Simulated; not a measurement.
# CCl3, r2SCAN: a self-consistent calculation at fixed positions

Program: an electronic-structure code (development build), plane waves with its own PAW datasets. The system is an isolated atom, molecule or cluster in a periodic box.

## Input

Lengths are in Å, energies in eV and positions fractional. Keys for the starting density, mixing and convergence are left out.

```yaml
crystal:
  lattice:
    - [15.160325, 0.0, 0.0]
    - [0.0, 15.160325, 0.0]
    - [0.0, 0.0, 15.160325]
  atoms:
    - { symbol: C, position: [0.5, 0.5, 0.5] }
    - { symbol: Cl, position: [0.613617744, 0.5, 0.5] }
    - { symbol: Cl, position: [0.443191128, 0.598395852, 0.5] }
    - { symbol: Cl, position: [0.443191128, 0.401604148, 0.5] }
kpoints:
  mp_grid: { grid: [1, 1, 1], shift: [0.0, 0.0, 0.0] }
magnetization:
  spin_polarized: false
scf:
  occupations: { method: fermi_dirac }
  lower_state_search: "off"
hamiltonian:
  pseudopotentials: { kind: paw }
  xc: r2scan
basis:
  ecutwfc: 500
```

## Result

- Free energy: -3501.2184 eV per cell, -875.3046 eV per atom (its zero depends on the PAW datasets)
- Energy extrapolated to zero smearing: -3501.1491 eV per cell
- Valence electrons: 25
- k-points at the start of the run: 1
- Spin: not polarised

Electrons near each atom are the smooth valence density's integral over a sphere (radii in Å: C 1.06, Cl 1.28). The spheres may overlap, only waves up to 11 Å⁻¹ are summed, and the values aren't ionic charges.

| Atom | Electrons |
|---|---|
| C 1 | 4.13 |
| Cl 2 | 6.36 |
| Cl 3 | 6.36 |
| Cl 4 | 6.36 |

Long-wave Fourier components of the smooth valence density, as its integral over the cell times exp(-iG·r), in electrons:

| h k l | d, Å | Re | Im |
|---|---|---|---|
| 0 0 1 | 15.160 | -24.3 | 0.00 |
| 0 1 0 | 15.160 | -21.8 | 0.00 |
| 1 0 0 | 15.160 | -21.8 | -0.29 |
| 0 1 1 | 10.720 | 21.2 | 0.00 |
| 0 1 -1 | 10.720 | 21.2 | 0.00 |
| 1 0 1 | 10.720 | 21.2 | 0.28 |
| 1 0 -1 | 10.720 | 21.2 | 0.28 |
| 1 1 0 | 10.720 | 18.9 | -0.54 |
| 1 -1 0 | 10.720 | 18.9 | -0.54 |
| 1 1 1 | 8.753 | -18.4 | 0.53 |
| 1 1 -1 | 8.753 | -18.4 | 0.53 |
| 1 -1 1 | 8.753 | -18.4 | 0.53 |
| 1 -1 -1 | 8.753 | -18.4 | 0.53 |
| 0 0 2 | 7.580 | 22.3 | 0.00 |

This state isn't known to be the ground state.
